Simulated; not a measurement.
# SnTmPd2, PBE: a self-consistent calculation at fixed positions

Program: an electronic-structure code (development build), plane waves with its own PAW datasets. The cell is strained, with displaced atoms. It was generated, and needn't be a real material.

## Input

Lengths are in Å, energies in eV and positions fractional. Keys for the starting density, mixing and convergence are left out.

```yaml
crystal:
  lattice:
    - [0.034942, 3.428432, 3.434752]
    - [3.443117, 0.005296, 3.464398]
    - [3.4661, 3.481062, -0.017688]
  atoms:
    - { symbol: Sn, position: [0.017096, 0.983866, 0.0263] }
    - { symbol: Tm, position: [0.513265, 0.468896, 0.494077] }
    - { symbol: Pd, position: [0.214478, 0.240191, 0.276385] }
    - { symbol: Pd, position: [0.74042, 0.76753, 0.757407] }
kpoints:
  mp_grid: { grid: [5, 5, 5], shift: [0.0, 0.5, 0.0] }
magnetization:
  spin_polarized: false
scf:
  occupations: { method: fermi_dirac }
  lower_state_search: "off"
hamiltonian:
  pseudopotentials: { kind: paw }
  xc: pbe
basis:
  ecutwfc: 420
```

## Result

- Free energy: -32884.1441 eV per cell, -8221.0360 eV per atom (its zero depends on the PAW datasets)
- Energy extrapolated to zero smearing: -32883.9174 eV per cell
- Valence electrons: 73
- k-points at the start of the run: 63
- Spin: not polarised

Electrons near each atom are the smooth valence density's integral over a sphere (radii in Å: Sn 1.40, Tm 1.40, Pd 1.40). The spheres may overlap, only waves up to 11 Å⁻¹ are summed, and the values aren't ionic charges.

| Atom | Electrons |
|---|---|
| Sn 1 | 12.21 |
| Tm 2 | 20.92 |
| Pd 3 | 17.25 |
| Pd 4 | 17.24 |

Long-wave Fourier components of the smooth valence density, as its integral over the cell times exp(-iG·r), in electrons:

| h k l | d, Å | Re | Im |
|---|---|---|---|
| 0 0 1 | 4.019 | -9.89 | -2.15 |
| 1 1 1 | 3.991 | -11.1 | -4.44 |
| 0 1 0 | 3.983 | -5.39 | -2.57 |
| 1 0 0 | 3.938 | -5.82 | 0.77 |
| 1 1 0 | 3.458 | 0.70 | -1.15 |
| 1 0 1 | 3.451 | -0.07 | -4.17 |
| 0 1 1 | 3.437 | 0.02 | 6.70 |
| 0 1 -1 | 2.460 | 39.2 | 5.50 |
| 1 1 2 | 2.456 | 39.1 | -1.45 |
| 1 2 1 | 2.442 | 38.4 | 3.95 |
| 1 0 -1 | 2.433 | 38.5 | 3.38 |
| 2 1 1 | 2.426 | 38.5 | 1.97 |
| 1 -1 0 | 2.415 | 38.2 | -1.96 |
| 1 0 2 | 2.098 | -6.58 | -2.28 |

This state isn't known to be the ground state.
